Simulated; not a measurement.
# Cr2W4, r2SCAN: a self-consistent calculation at fixed positions

Program: an electronic-structure code (development build), plane waves with its own PAW datasets. The cell is disordered. It was generated, and needn't be a real material.

## Input

Lengths are in Å, energies in eV and positions fractional. Keys for the starting density, mixing and convergence are left out.

```yaml
crystal:
  lattice:
    - [5.132109, -0.06873, -0.344916]
    - [0.541609, 4.859123, 0.405469]
    - [0.407151, 0.144755, 4.66494]
  atoms:
    - { symbol: Cr, position: [0.612182, 0.368169, 0.048562] }
    - { symbol: Cr, position: [0.101654, 0.199062, 0.144687] }
    - { symbol: W, position: [0.433458, 0.945264, 0.796917] }
    - { symbol: W, position: [0.73022, 0.865725, 0.303224] }
    - { symbol: W, position: [0.971441, 0.679301, 0.821573] }
    - { symbol: W, position: [0.252616, 0.655937, 0.322299] }
kpoints:
  mp_grid: { grid: [4, 4, 4], shift: [0.0, 0.0, 0.5] }
magnetization:
  spin_polarized: false
scf:
  occupations: { method: fermi_dirac, width: 0.0882 }
  lower_state_search: "off"
hamiltonian:
  pseudopotentials: { kind: paw }
  xc: r2scan
basis:
  ecutwfc: 500
```

## Result

- Free energy: -48345.8516 eV per cell, -8057.6419 eV per atom (its zero depends on the PAW datasets)
- Energy extrapolated to zero smearing: -48345.7528 eV per cell
- Valence electrons: 84
- k-points at the start of the run: 32
- Spin: not polarised

Electrons near each atom are the smooth valence density's integral over a sphere (radii in Å: Cr 1.40, W 1.40). The spheres may overlap, only waves up to 11 Å⁻¹ are summed, and the values aren't ionic charges.

| Atom | Electrons |
|---|---|
| Cr 1 | 13.36 |
| Cr 2 | 13.37 |
| W 3 | 12.30 |
| W 4 | 12.49 |
| W 5 | 12.44 |
| W 6 | 12.48 |

Long-wave Fourier components of the smooth valence density, as its integral over the cell times exp(-iG·r), in electrons:

| h k l | d, Å | Re | Im |
|---|---|---|---|
| 1 0 0 | 5.122 | -0.24 | -1.93 |
| 0 1 0 | 4.849 | 2.38 | 10.4 |
| 0 0 1 | 4.649 | 17.9 | -12.6 |
| 1 1 0 | 3.691 | -4.35 | 2.30 |
| 0 1 1 | 3.580 | -11.0 | -11.5 |
| 1 0 1 | 3.457 | -1.18 | 0.26 |
| 1 0 -1 | 3.428 | -0.03 | 5.93 |
| 1 -1 0 | 3.374 | -3.25 | -1.85 |
| 0 1 -1 | 3.170 | 3.44 | -16.0 |
| 1 1 1 | 3.040 | 3.26 | -15.7 |
| 1 -1 -1 | 2.839 | -13.0 | 1.41 |
| 1 1 -1 | 2.761 | 2.73 | 2.43 |
| 1 -1 1 | 2.634 | 17.5 | -23.0 |
| 2 0 0 | 2.561 | 1.55 | -10.9 |

This state isn't known to be the ground state.
